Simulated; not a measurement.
# C2H6, r2SCAN: a self-consistent calculation at fixed positions

Program: an electronic-structure code (development build), plane waves with its own PAW datasets. The system is an isolated atom, molecule or cluster in a periodic box.

## Input

Lengths are in Å, energies in eV and positions fractional. Keys for the starting density, mixing and convergence are left out.

```yaml
crystal:
  lattice:
    - [14.820016, 0.0, 0.0]
    - [0.0, 14.100118, 0.0]
    - [0.0, 0.0, 14.372194]
  atoms:
    - { symbol: C, position: [0.454957461, 0.495680572, 0.46992926] }
    - { symbol: C, position: [0.549332137, 0.510839283, 0.520683925] }
    - { symbol: H, position: [0.451303708, 0.536567236, 0.414242613] }
    - { symbol: H, position: [0.401725294, 0.513010206, 0.519778845] }
    - { symbol: H, position: [0.453831093, 0.422235842, 0.452016684] }
    - { symbol: H, position: [0.58547749, 0.577764158, 0.480065774] }
    - { symbol: H, position: [0.541619612, 0.526422573, 0.585757387] }
    - { symbol: H, position: [0.598274706, 0.454109215, 0.501457184] }
kpoints:
  mp_grid: { grid: [1, 1, 1], shift: [0.0, 0.0, 0.0] }
magnetization:
  spin_polarized: false
scf:
  occupations: { method: fixed }
  lower_state_search: "off"
hamiltonian:
  pseudopotentials: { kind: paw }
  xc: r2scan
basis:
  ecutwfc: 500
```

## Result

- Free energy: -599.6231 eV per cell, -74.9529 eV per atom (its zero depends on the PAW datasets)
- Valence electrons: 14
- k-points at the start of the run: 1
- Spin: not polarised

Electrons near each atom are the smooth valence density's integral over a sphere (radii in Å: C 1.06, H 0.66). The spheres may overlap, only waves up to 11 Å⁻¹ are summed, and the values aren't ionic charges.

| Atom | Electrons |
|---|---|
| C 1 | 4.70 |
| C 2 | 4.53 |
| H 3 | 1.02 |
| H 4 | 0.88 |
| H 5 | 0.91 |
| H 6 | 0.74 |
| H 7 | 1.05 |
| H 8 | 0.85 |

Long-wave Fourier components of the smooth valence density, as its integral over the cell times exp(-iG·r), in electrons:

| h k l | d, Å | Re | Im |
|---|---|---|---|
| 1 0 0 | 14.820 | -12.8 | 0.29 |
| 0 0 1 | 14.372 | -13.3 | -0.51 |
| 0 1 0 | 14.100 | -13.4 | 0.35 |
| 1 0 1 | 10.317 | 11.5 | 0.18 |
| 1 0 -1 | 10.317 | 12.7 | -0.79 |
| 1 1 0 | 10.215 | 11.9 | -0.54 |
| 1 -1 0 | 10.215 | 12.4 | 0.07 |
| 0 1 1 | 10.065 | 12.6 | 0.14 |
| 0 1 -1 | 10.065 | 12.8 | -0.76 |
| 1 1 1 | 8.326 | -10.6 | 0.11 |
| 1 1 -1 | 8.326 | -12.0 | 0.94 |
| 1 -1 1 | 8.326 | -11.3 | -0.46 |
| 1 -1 -1 | 8.326 | -12.3 | 0.43 |
| 2 0 0 | 7.410 | 9.47 | -0.41 |

This state isn't known to be the ground state.
